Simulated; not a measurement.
# HgLu, a composed functional: a self-consistent calculation at fixed positions

Program: an electronic-structure code (development build), plane waves with its own PAW datasets. The cell is a known structure type with other elements put in, then strained and with its atoms displaced. It was generated, and needn't be a real material.

## Input

Lengths are in Å, energies in eV and positions fractional. Keys for the starting density, mixing and convergence are left out.

```yaml
crystal:
  lattice:
    - [3.944837, 0.002729, 0.016002]
    - [0.002729, 3.960669, 0.018173]
    - [0.016002, 0.018173, 3.934596]
  atoms:
    - { symbol: Hg, position: [0.992365, 0.995986, 0.002952] }
    - { symbol: Lu, position: [0.510095, 0.491363, 0.523153] }
kpoints:
  mp_grid: { grid: [5, 5, 5], shift: [0.0, 0.0, 0.0] }
magnetization:
  spin_polarized: false
scf:
  occupations: { method: fermi_dirac, width: 0.1203 }
  lower_state_search: "off"
hamiltonian:
  pseudopotentials: { kind: paw }
  xc: { exchange: { rpbe: 0.73, slater: 0.27 }, correlation: lyp }
basis:
  ecutwfc: 420
```

## Result

- Free energy: -28348.9773 eV per cell, -14174.4886 eV per atom (its zero depends on the PAW datasets)
- Energy extrapolated to zero smearing: -28348.9279 eV per cell
- Valence electrons: 45
- k-points at the start of the run: 63
- Spin: not polarised

Electrons near each atom are the smooth valence density's integral over a sphere (radii in Å: Hg 1.40, Lu 1.40). The spheres may overlap, only waves up to 11 Å⁻¹ are summed, and the values aren't ionic charges.

| Atom | Electrons |
|---|---|
| Hg 1 | 18.56 |
| Lu 2 | 22.61 |

Long-wave Fourier components of the smooth valence density, as its integral over the cell times exp(-iG·r), in electrons:

| h k l | d, Å | Re | Im |
|---|---|---|---|
| 0 1 0 | 3.961 | -4.39 | -0.68 |
| 1 0 0 | 3.945 | -4.39 | 1.97 |
| 0 0 1 | 3.934 | -4.21 | 2.55 |
| 0 1 1 | 2.804 | 28.1 | -1.41 |
| 1 0 1 | 2.797 | 27.7 | -3.05 |
| 1 1 0 | 2.797 | 28.1 | 0.71 |
| 1 -1 0 | 2.793 | 28.0 | -1.65 |
| 0 1 -1 | 2.779 | 27.6 | 3.74 |
| 1 0 -1 | 2.774 | 27.8 | 2.11 |
| 1 1 1 | 2.293 | -4.79 | 2.72 |
| 1 -1 -1 | 2.278 | -4.95 | -0.01 |
| 1 -1 1 | 2.277 | -4.46 | 3.74 |
| 1 1 -1 | 2.266 | -4.86 | -1.08 |
| 0 2 0 | 1.980 | 20.0 | 1.73 |

This state isn't known to be the ground state.
